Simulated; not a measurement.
# Ni2C2O6, PBEsol: a self-consistent calculation at fixed positions

Program: an electronic-structure code (development build), plane waves with its own PAW datasets. The cell matches entry 1548823 of the Crystallography Open Database, at 0.997 times its volume per atom.

## Input

Lengths are in Å, energies in eV and positions fractional. Keys for the starting density, mixing and convergence are left out.

```yaml
crystal:
  lattice:
    - [2.30332154, 1.3298202, 4.90628416]
    - [-2.30332154, 1.3298202, 4.90628416]
    - [0.0, -2.65965038, 4.90628416]
  atoms:
    - { symbol: Ni, position: [0.0, 0.0, 0.0] }
    - { symbol: Ni, position: [0.5, 0.5, 0.5] }
    - { symbol: C, position: [0.25, 0.25, 0.25] }
    - { symbol: C, position: [0.75, 0.75, 0.75] }
    - { symbol: O, position: [0.9701, 0.25, 0.5299] }
    - { symbol: O, position: [0.5299, 0.9701, 0.25] }
    - { symbol: O, position: [0.25, 0.5299, 0.9701] }
    - { symbol: O, position: [0.0299, 0.75, 0.4701] }
    - { symbol: O, position: [0.4701, 0.0299, 0.75] }
    - { symbol: O, position: [0.75, 0.4701, 0.0299] }
kpoints:
  mp_grid: { grid: [5, 5, 5], shift: [0.0, 0.0, 0.0] }
magnetization:
  spin_polarized: false
scf:
  occupations: { method: fermi_dirac }
  lower_state_search: "off"
hamiltonian:
  pseudopotentials: { kind: paw }
  xc: pbesol
basis:
  ecutwfc: 420
```

## Result

- Free energy: -15463.3957 eV per cell, -1546.3396 eV per atom (its zero depends on the PAW datasets)
- Energy extrapolated to zero smearing: -15463.2489 eV per cell
- Valence electrons: 80
- k-points at the start of the run: 19
- Spin: not polarised

Electrons near each atom are the smooth valence density's integral over a sphere (radii in Å: Ni 1.38, C 1.06, O 0.95). The spheres may overlap, only waves up to 11 Å⁻¹ are summed, and the values aren't ionic charges.

| Atom | Electrons |
|---|---|
| Ni 1 | 17.61 |
| Ni 2 | 17.61 |
| C 3 | 5.91 |
| C 4 | 5.91 |
| O 5 | 5.94 |
| O 6 | 5.94 |
| O 7 | 5.94 |
| O 8 | 5.94 |
| O 9 | 5.94 |
| O 10 | 5.94 |

Long-wave Fourier components of the smooth valence density, as its integral over the cell times exp(-iG·r), in electrons:

| h k l | d, Å | Re | Im |
|---|---|---|---|
| 1 1 0 | 3.507 | 18.1 | 0.00 |
| 0 1 1 | 3.507 | 18.1 | 0.00 |
| 1 0 1 | 3.507 | 18.1 | 0.00 |
| 1 1 2 | 2.705 | 34.3 | 0.00 |
| 1 2 1 | 2.705 | 34.3 | 0.00 |
| 2 1 1 | 2.705 | 34.3 | 0.00 |
| 2 2 2 | 2.453 | -1.56 | 0.00 |
| 0 1 -1 | 2.303 | 16.8 | 0.00 |
| 1 0 -1 | 2.303 | 16.8 | 0.00 |
| 1 -1 0 | 2.303 | 16.8 | 0.00 |
| 0 1 2 | 2.085 | -14.8 | 0.00 |
| 0 2 1 | 2.085 | 14.8 | 0.00 |
| 1 2 0 | 2.085 | -14.8 | 0.00 |
| 2 0 1 | 2.085 | -14.8 | 0.00 |

This state isn't known to be the ground state.
